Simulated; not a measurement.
# NdCuGa3, PBE: a self-consistent calculation at fixed positions

Program: an electronic-structure code (development build), plane waves with its own PAW datasets. The cell matches entry 4344618 of the Crystallography Open Database, at 1.029 times its volume per atom.

## Input

Lengths are in Å, energies in eV and positions fractional. Keys for the starting density, mixing and convergence are left out.

```yaml
crystal:
  lattice:
    - [-2.11578116, 2.11578116, 5.2544953]
    - [2.11578116, -2.11578116, 5.2544953]
    - [2.11578116, 2.11578116, -5.2544953]
  atoms:
    - { symbol: Nd, position: [0.5691, 0.5691, 0.0] }
    - { symbol: Cu, position: [0.1834, 0.1834, 0.0] }
    - { symbol: Ga, position: [0.9558, 0.9558, 0.0] }
    - { symbol: Ga, position: [0.8197, 0.3197, 0.5] }
    - { symbol: Ga, position: [0.3197, 0.8197, 0.5] }
kpoints:
  mp_grid: { grid: [5, 5, 6], shift: [0.0, 0.0, 0.5] }
magnetization:
  spin_polarized: true
scf:
  occupations: { method: fermi_dirac }
hamiltonian:
  pseudopotentials: { kind: paw }
  xc: pbe
basis:
  ecutwfc: 420
```

## Result

- Free energy: -25307.6257 eV per cell, -5061.5251 eV per atom (its zero depends on the PAW datasets)
- Energy extrapolated to zero smearing: -25307.5509 eV per cell
- Valence electrons: 72
- k-points at the start of the run: 45
- Spin: collinear
- Total spin moment of the cell: about 3.4 μB

Electrons near each atom are the smooth valence density's integral over a sphere (radii in Å: Nd 1.40, Cu 1.40, Ga 1.40). The spheres may overlap, only waves up to 11 Å⁻¹ are summed, and the values aren't ionic charges. The spin moments are the program's own, from other spheres that don't overlap.

| Atom | Electrons | Spin moment, μB |
|---|---|---|
| Nd 1 | 11.51 | 3.29 |
| Cu 2 | 18.76 | 0.00 |
| Ga 3 | 12.39 | -0.01 |
| Ga 4 | 12.18 | -0.01 |
| Ga 5 | 12.18 | -0.01 |

Long-wave Fourier components of the smooth valence density, as the integral over the cell of the density times exp(-iG·r), in electrons:

| h k l | d, Å | Re | Im |
|---|---|---|---|
| 1 1 -1 | 5.255 | -9.61 | 2.45 |
| 0 1 0 | 3.925 | 8.65 | -8.27 |
| 0 1 -1 | 3.925 | 8.65 | -8.27 |
| 1 0 0 | 3.925 | 8.65 | -8.27 |
| 1 0 -1 | 3.925 | 8.65 | -8.27 |
| 0 0 1 | 2.992 | 11.9 | 0.00 |
| 1 -1 0 | 2.992 | 11.9 | 0.00 |
| 1 2 -2 | 2.698 | -8.89 | 16.1 |
| 1 2 -1 | 2.698 | -8.89 | 16.1 |
| 2 1 -2 | 2.698 | -8.89 | 16.1 |
| 2 1 -1 | 2.698 | -8.89 | 16.1 |
| 2 2 -2 | 2.627 | -1.59 | -0.78 |
| 0 2 -1 | 2.600 | 12.2 | -22.5 |
| 1 1 0 | 2.600 | 12.2 | -22.5 |

This state isn't known to be the ground state. An open f shell has many self-consistent states, and a run often ends in a higher one.
